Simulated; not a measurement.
# Gd2Ti2O2F2, PBE: a self-consistent calculation at fixed positions

Program: an electronic-structure code (development build), plane waves with its own PAW datasets. The cell is a known structure type with other elements put in, at an estimated volume. It was generated, and needn't be a real material.

## Input

Lengths are in Å, energies in eV and positions fractional. Keys for the starting density, mixing and convergence are left out.

```yaml
crystal:
  lattice:
    - [3.903735, 0.0, 0.0]
    - [0.0, 3.903735, 0.0]
    - [0.0, 0.0, 7.81499661]
  atoms:
    - { symbol: Gd, position: [0.25, 0.25, 0.1531], spin: 7.0 }
    - { symbol: Gd, position: [0.75, 0.75, 0.8469], spin: -7.0 }
    - { symbol: Ti, position: [0.75, 0.25, 0.5], spin: 1.0 }
    - { symbol: Ti, position: [0.25, 0.75, 0.5], spin: -1.0 }
    - { symbol: O, position: [0.75, 0.25, 0.0], spin: 0.0 }
    - { symbol: O, position: [0.25, 0.75, 0.0], spin: 0.0 }
    - { symbol: F, position: [0.25, 0.25, 0.626], spin: 0.0 }
    - { symbol: F, position: [0.75, 0.75, 0.374], spin: 0.0 }
kpoints:
  mp_grid: { grid: [5, 5, 3], shift: [0.0, 0.0, 0.0] }
magnetization:
  spin_polarized: true
scf:
  occupations: { method: gaussian, width: 0.0984 }
hamiltonian:
  pseudopotentials: { kind: paw }
  xc: pbe
basis:
  ecutwfc: 420
```

## Result

- Free energy: -26421.1665 eV per cell, -3302.6458 eV per atom (its zero depends on the PAW datasets)
- Energy extrapolated to zero smearing: -26421.1653 eV per cell
- Valence electrons: 86
- k-points at the start of the run: 18
- Spin: collinear
- Total spin moment of the cell: about 0.0 μB

Electrons near each atom are the smooth valence density's integral over a sphere (radii in Å: Gd 1.40, Ti 1.40, O 0.95, F 0.96). The spheres may overlap, only waves up to 11 Å⁻¹ are summed, and the values aren't ionic charges. The spin moments are the program's own, from other spheres that don't overlap.

| Atom | Electrons | Spin moment, μB |
|---|---|---|
| Gd 1 | 15.87 | 6.75 |
| Gd 2 | 15.87 | -6.75 |
| Ti 3 | 11.11 | 0.61 |
| Ti 4 | 11.11 | -0.61 |
| O 5 | 5.72 | 0.01 |
| O 6 | 5.72 | -0.01 |
| F 7 | 6.73 | -0.01 |
| F 8 | 6.73 | 0.01 |

Long-wave Fourier components of the smooth valence density, as its integral over the cell times exp(-iG·r), in electrons:

| h k l | d, Å | Re | Im |
|---|---|---|---|
| 0 0 1 | 7.815 | -1.27 | 0.00 |
| 0 0 2 | 3.908 | 19.1 | 0.00 |
| 0 1 1 | 3.492 | -11.2 | 0.00 |
| 0 1 -1 | 3.492 | 11.2 | 0.00 |
| 1 0 1 | 3.492 | -11.2 | 0.00 |
| 1 0 -1 | 3.492 | 11.2 | 0.00 |
| 0 1 2 | 2.762 | -28.3 | 0.00 |
| 0 1 -2 | 2.762 | 28.3 | 0.00 |
| 1 0 2 | 2.762 | -28.3 | 0.00 |
| 1 0 -2 | 2.762 | 28.3 | 0.00 |
| 1 1 0 | 2.760 | -7.61 | 0.00 |
| 1 -1 0 | 2.760 | 7.61 | 0.00 |
| 0 0 3 | 2.605 | -15.1 | 0.00 |
| 1 1 1 | 2.603 | -8.24 | 0.00 |

This state isn't known to be the ground state.
